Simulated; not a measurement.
# GeErPd, r2SCAN: a self-consistent calculation at fixed positions

Program: an electronic-structure code (development build), plane waves with its own PAW datasets. The cell is a known structure type with other elements put in, at an estimated volume. It was generated, and needn't be a real material.

## Input

Lengths are in Å, energies in eV and positions fractional. Keys for the starting density, mixing and convergence are left out.

```yaml
crystal:
  lattice:
    - [0.0, 3.085944, 3.085944]
    - [3.085944, 0.0, 3.085944]
    - [3.085944, 3.085944, 0.0]
  atoms:
    - { symbol: Ge, position: [0.5, 0.5, 0.5] }
    - { symbol: Er, position: [0.0, 0.0, 0.0] }
    - { symbol: Pd, position: [0.25, 0.25, 0.25] }
kpoints:
  mp_grid: { grid: [5, 5, 5], shift: [0.0, 0.0, 0.0] }
magnetization:
  spin_polarized: false
scf:
  occupations: { method: fermi_dirac, width: 0.0272 }
  lower_state_search: standard
hamiltonian:
  pseudopotentials: { kind: paw }
  xc: r2scan
basis:
  ecutwfc: 500
```

## Result

- Free energy: -23386.9491 eV per cell, -7795.6497 eV per atom (its zero depends on the PAW datasets)
- Energy extrapolated to zero smearing: -23386.9167 eV per cell
- Valence electrons: 54
- k-points at the start of the run: 63 (the crystal's symmetry wasn't imposed)
- Spin: not polarised

Electrons near each atom are the smooth valence density's integral over a sphere (radii in Å: Ge 1.40, Er 1.40, Pd 1.40). The spheres may overlap, only waves up to 11 Å⁻¹ are summed, and the values aren't ionic charges.

| Atom | Electrons |
|---|---|
| Ge 1 | 13.10 |
| Er 2 | 20.22 |
| Pd 3 | 17.58 |

Long-wave Fourier components of the smooth valence density, as the integral over the cell of the density times exp(-iG·r), in electrons:

| h k l | d, Å | Re | Im |
|---|---|---|---|
| 0 1 0 | 3.563 | 5.45 | -13.2 |
| 1 0 0 | 3.563 | 5.45 | -13.2 |
| 1 1 1 | 3.563 | 5.45 | 13.2 |
| 0 0 1 | 3.563 | 5.45 | -13.2 |
| 0 1 1 | 3.086 | 12.7 | 0.00 |
| 1 0 1 | 3.086 | 12.7 | 0.00 |
| 1 1 0 | 3.086 | 12.7 | 0.00 |
| 0 1 -1 | 2.182 | 27.3 | 0.00 |
| 1 0 -1 | 2.182 | 27.3 | 0.00 |
| 1 1 2 | 2.182 | 27.3 | 0.00 |
| 1 2 1 | 2.182 | 27.3 | 0.00 |
| 1 -1 0 | 2.182 | 27.3 | 0.00 |
| 2 1 1 | 2.182 | 27.3 | 0.00 |
| 0 1 2 | 1.861 | 2.53 | 6.51 |

This state isn't known to be the ground state. Spin polarisation was switched off, and a magnetic state may lie much lower.
